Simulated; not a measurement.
# Fe4Si2, PBE0: a self-consistent calculation at fixed positions

Program: an electronic-structure code (development build), plane waves with its own PAW datasets. The cell is strained, with displaced atoms. It was generated, and needn't be a real material.

## Input

Lengths are in Å, energies in eV and positions fractional. Keys for the starting density, mixing and convergence are left out.

```yaml
crystal:
  lattice:
    - [2.03351, 3.5179, -0.001208]
    - [-1.991816, 3.493828, -0.020291]
    - [0.023948, -0.015577, 5.063223]
  atoms:
    - { symbol: Fe, position: [0.002794, 0.001423, 0.986002] }
    - { symbol: Fe, position: [0.034588, 0.956291, 0.525088] }
    - { symbol: Fe, position: [0.328258, 0.314644, 0.783492] }
    - { symbol: Fe, position: [0.651843, 0.712704, 0.226109] }
    - { symbol: Si, position: [0.317818, 0.339568, 0.263556] }
    - { symbol: Si, position: [0.647335, 0.675143, 0.750357] }
kpoints:
  mp_grid: { grid: [3, 4, 2], shift: [0, 0, 0] }
magnetization:
  spin_polarized: false
scf:
  occupations: { method: fermi_dirac, width: 0.0122 }
hamiltonian:
  pseudopotentials: { kind: paw }
  xc: pbe0
basis:
  ecutwfc: 420
```

## Result

The hybrid ran on the mesh above. Its free energy and density were then corrected to a 5×5×4 mesh, by adding the change that a PBE run showed between the two meshes.

- Free energy: -19184.0664 eV per cell, -3197.3444 eV per atom (its zero depends on the PAW datasets)
- Valence electrons: 72
- k-points at the start of the run: 14
- Spin: not polarised

Electrons near each atom are the smooth valence density's integral over a sphere (radii in Å: Fe 1.40, Si 1.40). The spheres may overlap, only waves up to 11 Å⁻¹ are summed, and the values aren't ionic charges.

| Atom | Electrons |
|---|---|
| Fe 1 | 15.97 |
| Fe 2 | 15.98 |
| Fe 3 | 16.25 |
| Fe 4 | 16.17 |
| Si 5 | 3.72 |
| Si 6 | 3.82 |

Long-wave Fourier components of the smooth valence density, as its integral over the cell times exp(-iG·r), in electrons:

| h k l | d, Å | Re | Im |
|---|---|---|---|
| 0 0 1 | 5.063 | 4.87 | 3.31 |
| 1 0 0 | 3.509 | 9.91 | -3.95 |
| 1 1 0 | 3.506 | 7.31 | 0.67 |
| 0 1 0 | 3.473 | 15.1 | 4.03 |
| 1 0 1 | 2.891 | 15.8 | 5.38 |
| 1 1 -1 | 2.891 | 12.9 | -3.81 |
| 0 1 -1 | 2.879 | -19.6 | -4.57 |
| 1 0 -1 | 2.877 | -19.3 | -2.17 |
| 1 1 1 | 2.874 | -17.8 | 2.92 |
| 0 1 1 | 2.849 | 17.9 | -2.58 |
| 0 0 2 | 2.531 | -0.51 | -0.15 |
| 1 1 -2 | 2.058 | 31.5 | 1.98 |
| 1 0 2 | 2.058 | 29.5 | -3.02 |
| 0 1 -2 | 2.057 | 14.9 | 3.19 |

This state isn't known to be the ground state.
